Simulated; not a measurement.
# Fe2Ag2S2O2, HSE06: a self-consistent calculation at fixed positions

Program: an electronic-structure code (development build), plane waves with its own PAW datasets. The cell is a known structure type with other elements put in, at an estimated volume. It was generated, and needn't be a real material.

## Input

Lengths are in Å, energies in eV and positions fractional. Keys for the starting density, mixing and convergence are left out.

```yaml
crystal:
  lattice:
    - [1.800206, 3.118048, 0.0]
    - [-1.800206, 3.118048, 0.0]
    - [0.0, 0.0, 10.890771]
  atoms:
    - { symbol: Fe, position: [0.0, 0.0, 0.44016] }
    - { symbol: Fe, position: [0.0, 0.0, 0.94016] }
    - { symbol: Ag, position: [0.33333, 0.33334, 0.70707] }
    - { symbol: Ag, position: [0.66667, 0.66666, 0.20707] }
    - { symbol: S, position: [0.66667, 0.66666, 0.52821] }
    - { symbol: S, position: [0.33333, 0.33334, 0.02821] }
    - { symbol: O, position: [0.0, 0.0, 0.2756] }
    - { symbol: O, position: [0.0, 0.0, 0.7756] }
kpoints:
  mp_grid: { grid: [4, 4, 1], shift: [0, 0, 0] }
magnetization:
  spin_polarized: false
scf:
  occupations: { method: fermi_dirac }
hamiltonian:
  pseudopotentials: { kind: paw }
  xc: hse06
basis:
  ecutwfc: 420
```

## Result

The hybrid ran on the mesh above. Its free energy and density were then corrected to a 6×6×2 mesh, by adding the change that a PBE run showed between the two meshes.

- Free energy: -27078.5546 eV per cell, -3384.8193 eV per atom (its zero depends on the PAW datasets)
- Valence electrons: 94
- k-points at the start of the run: 4
- Spin: not polarised

Electrons near each atom are the smooth valence density's integral over a sphere (radii in Å: Fe 1.40, Ag 1.40, S 1.32, O 0.95). The spheres may overlap, only waves up to 11 Å⁻¹ are summed, and the values aren't ionic charges.

| Atom | Electrons |
|---|---|
| Fe 1 | 16.08 |
| Fe 2 | 16.08 |
| Ag 3 | 18.08 |
| Ag 4 | 18.08 |
| S 5 | 5.44 |
| S 6 | 5.44 |
| O 7 | 5.67 |
| O 8 | 5.67 |

Long-wave Fourier components of the smooth valence density, as its integral over the cell times exp(-iG·r), in electrons:

| h k l | d, Å | Re | Im |
|---|---|---|---|
| 0 0 2 | 5.445 | -9.56 | 2.59 |
| 1 0 0 | 3.118 | 16.5 | 0.00 |
| 0 1 0 | 3.118 | 16.5 | 0.00 |
| 1 1 0 | 3.118 | 16.5 | 0.00 |
| 1 0 1 | 2.998 | 20.4 | 1.43 |
| 1 0 -1 | 2.998 | -20.4 | 1.43 |
| 0 1 1 | 2.998 | 20.4 | 1.43 |
| 0 1 -1 | 2.998 | -20.4 | 1.43 |
| 1 1 1 | 2.998 | -20.4 | -1.43 |
| 1 1 -1 | 2.998 | 20.4 | -1.43 |
| 0 0 4 | 2.723 | 22.7 | 34.5 |
| 0 1 2 | 2.706 | 15.8 | 24.0 |
| 0 1 -2 | 2.706 | 15.8 | -24.0 |
| 1 0 2 | 2.706 | 15.8 | 24.0 |

This state isn't known to be the ground state.
